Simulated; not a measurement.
# Ti2Ge2Nb2, PBE: a self-consistent calculation at fixed positions

Program: an electronic-structure code (development build), plane waves with its own PAW datasets. The cell is a known structure type with other elements put in, then strained and with its atoms displaced. It was generated, and needn't be a real material.

## Input

Lengths are in Å, energies in eV and positions fractional. Keys for the starting density, mixing and convergence are left out.

```yaml
crystal:
  lattice:
    - [3.910905, 0.124822, 0.033309]
    - [0.124822, 3.828304, -0.025754]
    - [0.063237, -0.048894, 7.292928]
  atoms:
    - { symbol: Ti, position: [0.718825, 0.246116, 0.993398] }
    - { symbol: Ti, position: [0.249105, 0.738762, 0.950256] }
    - { symbol: Ge, position: [0.279776, 0.203326, 0.211293] }
    - { symbol: Ge, position: [0.740645, 0.629644, 0.732455] }
    - { symbol: Nb, position: [0.269163, 0.302864, 0.679252] }
    - { symbol: Nb, position: [0.831647, 0.691456, 0.355101] }
kpoints:
  mp_grid: { grid: [5, 5, 3], shift: [0.0, 0.5, 0.5] }
magnetization:
  spin_polarized: false
scf:
  occupations: { method: methfessel_paxton, width: 0.0178 }
  lower_state_search: "off"
hamiltonian:
  pseudopotentials: { kind: paw }
  xc: pbe
basis:
  ecutwfc: 420
```

## Result

- Free energy: -22692.7467 eV per cell, -3782.1244 eV per atom (its zero depends on the PAW datasets)
- Energy extrapolated to zero smearing: -22692.7466 eV per cell
- Valence electrons: 78
- k-points at the start of the run: 38
- Spin: not polarised

Electrons near each atom are the smooth valence density's integral over a sphere (radii in Å: Ti 1.40, Ge 1.40, Nb 1.40). The spheres may overlap, only waves up to 11 Å⁻¹ are summed, and the values aren't ionic charges.

| Atom | Electrons |
|---|---|
| Ti 1 | 11.26 |
| Ti 2 | 11.32 |
| Ge 3 | 13.24 |
| Ge 4 | 13.73 |
| Nb 5 | 11.50 |
| Nb 6 | 11.00 |

Long-wave Fourier components of the smooth valence density, as its integral over the cell times exp(-iG·r), in electrons:

| h k l | d, Å | Re | Im |
|---|---|---|---|
| 0 0 1 | 7.292 | 11.0 | 5.44 |
| 1 0 0 | 3.904 | -1.19 | -1.13 |
| 0 1 0 | 3.822 | -10.7 | -2.70 |
| 0 0 2 | 3.646 | -12.0 | -0.14 |
| 1 0 1 | 3.468 | -9.71 | -6.89 |
| 1 0 -1 | 3.417 | 1.90 | -1.55 |
| 0 1 -1 | 3.405 | 11.0 | 5.48 |
| 0 1 1 | 3.365 | -3.17 | -15.2 |
| 1 1 0 | 2.824 | -13.8 | -2.03 |
| 1 0 2 | 2.689 | -7.80 | 6.76 |
| 0 1 -2 | 2.657 | 20.6 | 2.84 |
| 1 -1 0 | 2.647 | 11.1 | -13.8 |
| 1 0 -2 | 2.641 | 8.48 | -1.53 |
| 1 1 1 | 2.635 | 20.4 | 5.47 |

This state isn't known to be the ground state.
